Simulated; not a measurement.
# Cu16, a composed functional: a self-consistent calculation at fixed positions

Program: an electronic-structure code (development build), plane waves with its own PAW datasets. The cell is a known structure type with other elements put in, then strained and with its atoms displaced. It was generated, and needn't be a real material.

## Input

Lengths are in Å, energies in eV and positions fractional. Keys for the starting density, mixing and convergence are left out.

```yaml
crystal:
  lattice:
    - [5.286925, -0.004747, 0.000575]
    - [-0.005909, 6.566176, 0.0008]
    - [0.00075, 0.000838, 6.917163]
  atoms:
    - { symbol: Cu, position: [0.474583, 0.11021, 0.863224] }
    - { symbol: Cu, position: [0.029453, 0.876863, 0.35244] }
    - { symbol: Cu, position: [0.966144, 0.383156, 0.135552] }
    - { symbol: Cu, position: [0.528096, 0.638167, 0.636842] }
    - { symbol: Cu, position: [0.531223, 0.883917, 0.141712] }
    - { symbol: Cu, position: [0.98164, 0.105771, 0.62814] }
    - { symbol: Cu, position: [0.053296, 0.603101, 0.867635] }
    - { symbol: Cu, position: [0.450282, 0.374943, 0.358608] }
    - { symbol: Cu, position: [0.149662, 0.089005, 0.102005] }
    - { symbol: Cu, position: [0.330526, 0.920298, 0.602786] }
    - { symbol: Cu, position: [0.65107, 0.433133, 0.902128] }
    - { symbol: Cu, position: [0.849452, 0.574602, 0.399775] }
    - { symbol: Cu, position: [0.847516, 0.884178, 0.882819] }
    - { symbol: Cu, position: [0.658956, 0.099102, 0.390613] }
    - { symbol: Cu, position: [0.347521, 0.571528, 0.097608] }
    - { symbol: Cu, position: [0.14783, 0.40715, 0.601652] }
kpoints:
  mp_grid: { grid: [4, 3, 3], shift: [0.0, 0.5, 0.5] }
magnetization:
  spin_polarized: false
scf:
  occupations: { method: fermi_dirac, width: 0.0181 }
  lower_state_search: "off"
hamiltonian:
  pseudopotentials: { kind: paw }
  xc:
    exchange: { pbe: { weight: 1.0, kappa: 0.826, mu: 0.2281 } }
    correlation: pbesol
basis:
  ecutwfc: 420
```

## Result

- Free energy: -106138.8860 eV per cell, -6633.6804 eV per atom (its zero depends on the PAW datasets)
- Energy extrapolated to zero smearing: -106138.8846 eV per cell
- Valence electrons: 304
- k-points at the start of the run: 19
- Spin: not polarised

Electrons near each atom are the smooth valence density's integral over a sphere (radii in Å: Cu 1.40). The spheres may overlap, only waves up to 11 Å⁻¹ are summed, and the values aren't ionic charges.

| Atom | Electrons |
|---|---|
| Cu 1 | 18.53 |
| Cu 2 | 18.63 |
| Cu 3 | 18.74 |
| Cu 4 | 18.65 |
| Cu 5 | 18.54 |
| Cu 6 | 18.75 |
| Cu 7 | 18.81 |
| Cu 8 | 18.69 |
| Cu 9 | 18.64 |
| Cu 10 | 18.79 |
| Cu 11 | 18.58 |
| Cu 12 | 18.60 |
| Cu 13 | 18.65 |
| Cu 14 | 18.66 |
| Cu 15 | 18.72 |
| Cu 16 | 18.70 |

Long-wave Fourier components of the smooth valence density, as its integral over the cell times exp(-iG·r), in electrons:

| h k l | d, Å | Re | Im |
|---|---|---|---|
| 0 0 1 | 6.917 | 0.58 | -1.45 |
| 0 1 0 | 6.566 | -2.34 | 1.04 |
| 1 0 0 | 5.287 | 2.75 | -5.20 |
| 0 1 1 | 4.763 | -12.9 | 3.58 |
| 0 1 -1 | 4.762 | 1.13 | 1.77 |
| 1 0 1 | 4.201 | -1.61 | 0.48 |
| 1 0 -1 | 4.200 | -5.38 | 0.72 |
| 1 -1 0 | 4.122 | 2.33 | 0.14 |
| 1 1 0 | 4.114 | -5.07 | -1.07 |
| 1 -1 1 | 3.541 | -10.3 | 2.30 |
| 1 -1 -1 | 3.541 | -8.17 | -1.52 |
| 1 1 1 | 3.537 | -7.87 | -0.88 |
| 1 1 -1 | 3.536 | -15.1 | 4.54 |
| 0 0 2 | 3.459 | 13.5 | 0.28 |

This state isn't known to be the ground state.
